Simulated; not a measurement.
# H3F2, r2SCAN: a self-consistent calculation at fixed positions

Program: an electronic-structure code (development build), plane waves with its own PAW datasets. The cell is a crystal's, with a point defect. It was generated, and needn't be a real material.

## Input

Lengths are in Å, energies in eV and positions fractional. Keys for the starting density, mixing and convergence are left out.

```yaml
crystal:
  lattice:
    - [-2.214326, 4.329188, 2.340177]
    - [2.186843, -0.010091, 2.332878]
    - [2.126469, 2.095524, 0.050283]
  atoms:
    - { symbol: H, position: [0.126865, 0.404621, 0.210949] }
    - { symbol: H, position: [0.37023, 0.135002, 0.731412] }
    - { symbol: H, position: [0.881402, 0.674207, 0.722238] }
    - { symbol: F, position: [0.992816, 0.001262, 0.016328] }
    - { symbol: F, position: [0.495643, 0.485916, 0.018506] }
kpoints:
  mp_grid: { grid: [4, 6, 7], shift: [0.0, 0.0, 0.0] }
magnetization:
  spin_polarized: false
scf:
  occupations: { method: fermi_dirac }
  lower_state_search: "off"
hamiltonian:
  pseudopotentials: { kind: paw }
  xc: r2scan
basis:
  ecutwfc: 500
```

## Result

- Free energy: -1659.5044 eV per cell, -331.9009 eV per atom (its zero depends on the PAW datasets)
- Energy extrapolated to zero smearing: -1659.4867 eV per cell
- Valence electrons: 17
- k-points at the start of the run: 86
- Spin: not polarised

Electrons near each atom are the smooth valence density's integral over a sphere (radii in Å: H 0.66, F 0.96). The spheres may overlap, only waves up to 11 Å⁻¹ are summed, and the values aren't ionic charges.

| Atom | Electrons |
|---|---|
| H 1 | 0.37 |
| H 2 | 0.29 |
| H 3 | 0.33 |
| F 4 | 6.56 |
| F 5 | 6.55 |

Long-wave Fourier components of the smooth valence density, as its integral over the cell times exp(-iG·r), in electrons:

| h k l | d, Å | Re | Im |
|---|---|---|---|
| 1 0 0 | 5.142 | 0.51 | -0.41 |
| 0 1 0 | 2.752 | -0.29 | -0.66 |
| 0 1 1 | 2.614 | -0.40 | -0.13 |
| 2 0 0 | 2.571 | 9.83 | 0.98 |
| 1 -1 0 | 2.565 | 9.87 | -0.31 |
| 1 0 1 | 2.546 | -0.21 | -0.14 |
| 1 1 1 | 2.544 | 9.71 | -0.58 |
| 0 0 1 | 2.470 | 9.51 | -0.80 |
| 1 1 0 | 2.309 | 8.16 | 0.90 |
| 1 -1 -1 | 2.162 | 7.66 | 0.91 |
| 2 0 1 | 2.131 | 7.63 | -0.46 |
| 2 1 1 | 2.049 | 0.13 | -0.10 |
| 2 -1 0 | 2.009 | 0.16 | 0.68 |
| 1 0 -1 | 2.003 | 0.21 | 0.07 |

This state isn't known to be the ground state.
